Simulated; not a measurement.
# K2NiO2, LDA: a self-consistent calculation at fixed positions

Program: an electronic-structure code (development build), plane waves with its own PAW datasets. The cell matches entry 1530497 of the Crystallography Open Database, at 1.007 times its volume per atom.

## Input

Lengths are in Å, energies in eV and positions fractional. Keys for the starting density, mixing and convergence are left out.

```yaml
crystal:
  lattice:
    - [0.0, 3.962442, 0.0]
    - [3.962442, 0.0, 0.0]
    - [1.981221, 1.981221, -6.434858]
  atoms:
    - { symbol: K, position: [0.6574, 0.6574, 0.6852] }
    - { symbol: K, position: [0.3426, 0.3426, 0.3148] }
    - { symbol: Ni, position: [0.0, 0.0, 0.0] }
    - { symbol: O, position: [0.8686, 0.8686, 0.2628] }
    - { symbol: O, position: [0.1314, 0.1314, 0.7372] }
kpoints:
  mp_grid: { grid: [5, 5, 3], shift: [0.0, 0.0, 0.0] }
magnetization:
  spin_polarized: false
scf:
  occupations: { method: fermi_dirac }
  lower_state_search: "off"
hamiltonian:
  pseudopotentials: { kind: paw }
  xc: lda
basis:
  ecutwfc: 420
```

## Result

- Free energy: -9876.5459 eV per cell, -1975.3092 eV per atom (its zero depends on the PAW datasets)
- Energy extrapolated to zero smearing: -9876.4202 eV per cell
- Valence electrons: 48
- k-points at the start of the run: 24
- Spin: not polarised

Electrons near each atom are the smooth valence density's integral over a sphere (radii in Å: K 1.40, Ni 1.38, O 0.95). The spheres may overlap, only waves up to 11 Å⁻¹ are summed, and the values aren't ionic charges.

| Atom | Electrons |
|---|---|
| K 1 | 7.85 |
| K 2 | 7.85 |
| Ni 3 | 18.67 |
| O 4 | 5.59 |
| O 5 | 5.59 |

Long-wave Fourier components of the smooth valence density, as its integral over the cell times exp(-iG·r), in electrons:

| h k l | d, Å | Re | Im |
|---|---|---|---|
| 0 0 1 | 6.435 | 9.80 | 0.00 |
| 0 1 0 | 3.787 | 15.1 | 0.00 |
| 0 1 1 | 3.787 | 15.1 | 0.00 |
| 1 0 0 | 3.787 | 15.1 | 0.00 |
| 1 0 1 | 3.787 | 15.1 | 0.00 |
| 0 0 2 | 3.217 | -2.69 | 0.00 |
| 0 1 2 | 2.911 | 16.1 | 0.00 |
| 0 1 -1 | 2.911 | 16.1 | 0.00 |
| 1 0 2 | 2.911 | 16.1 | 0.00 |
| 1 0 -1 | 2.911 | 16.1 | 0.00 |
| 1 1 1 | 2.802 | 30.9 | 0.00 |
| 1 -1 0 | 2.802 | 30.9 | 0.00 |
| 1 1 0 | 2.569 | 8.24 | 0.00 |
| 1 1 2 | 2.569 | 8.24 | 0.00 |

This state isn't known to be the ground state.
